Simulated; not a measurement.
# CaSb2O6, B3LYP: a self-consistent calculation at fixed positions

Program: an electronic-structure code (development build), plane waves with its own PAW datasets. The cell is a known structure type with other elements put in, at an estimated volume. It was generated, and needn't be a real material.

## Input

Lengths are in Å, energies in eV and positions fractional. Keys for the starting density, mixing and convergence are left out.

```yaml
crystal:
  lattice:
    - [2.597432, 4.498882, 0.0]
    - [-2.597432, 4.498882, 0.0]
    - [0.0, 0.0, 5.28699]
  atoms:
    - { symbol: Ca, position: [0.0, 0.0, 0.0] }
    - { symbol: Sb, position: [0.33333, 0.33334, 0.5] }
    - { symbol: Sb, position: [0.66667, 0.66666, 0.5] }
    - { symbol: O, position: [0.3798, 0.6202, 0.3035] }
    - { symbol: O, position: [0.0, 0.3798, 0.3035] }
    - { symbol: O, position: [0.6202, 0.0, 0.3035] }
    - { symbol: O, position: [0.0, 0.6202, 0.6965] }
    - { symbol: O, position: [0.6202, 0.3798, 0.6965] }
    - { symbol: O, position: [0.3798, 0.0, 0.6965] }
kpoints:
  mp_grid: { grid: [3, 3, 2], shift: [0, 0, 0] }
magnetization:
  spin_polarized: false
scf:
  occupations: { method: fermi_dirac, width: 0.0425 }
hamiltonian:
  pseudopotentials: { kind: paw }
  xc: b3lyp
basis:
  ecutwfc: 420
```

## Result

The hybrid ran on the mesh above. Its free energy and density were then corrected to a 4×4×4 mesh, by adding the change that a BLYP run showed between the two meshes.

- Free energy: -18238.9722 eV per cell, -2026.5525 eV per atom (its zero depends on the PAW datasets)
- Valence electrons: 76
- k-points at the start of the run: 6
- Spin: not polarised

Electrons near each atom are the smooth valence density's integral over a sphere (radii in Å: Ca 1.40, Sb 1.40, O 0.95). The spheres may overlap, only waves up to 11 Å⁻¹ are summed, and the values aren't ionic charges.

| Atom | Electrons |
|---|---|
| Ca 1 | 8.25 |
| Sb 2 | 14.45 |
| Sb 3 | 14.45 |
| O 4 | 5.88 |
| O 5 | 5.88 |
| O 6 | 5.88 |
| O 7 | 5.88 |
| O 8 | 5.88 |
| O 9 | 5.88 |

Long-wave Fourier components of the smooth valence density, as its integral over the cell times exp(-iG·r), in electrons:

| h k l | d, Å | Re | Im |
|---|---|---|---|
| 0 0 1 | 5.287 | -27.2 | 0.00 |
| 1 0 0 | 4.499 | -8.82 | 0.00 |
| 1 1 0 | 4.499 | -8.82 | 0.00 |
| 0 1 0 | 4.499 | -8.82 | 0.00 |
| 1 0 1 | 3.426 | 17.1 | 0.00 |
| 1 0 -1 | 3.426 | 17.1 | 0.00 |
| 1 1 1 | 3.426 | 17.1 | 0.00 |
| 1 1 -1 | 3.426 | 17.1 | 0.00 |
| 0 1 1 | 3.426 | 17.1 | 0.00 |
| 0 1 -1 | 3.426 | 17.1 | 0.00 |
| 0 0 2 | 2.643 | 1.33 | 0.00 |
| 2 1 0 | 2.597 | 8.89 | 0.00 |
| 1 2 0 | 2.597 | 8.89 | 0.00 |
| 1 -1 0 | 2.597 | 8.89 | 0.00 |

This state isn't known to be the ground state.
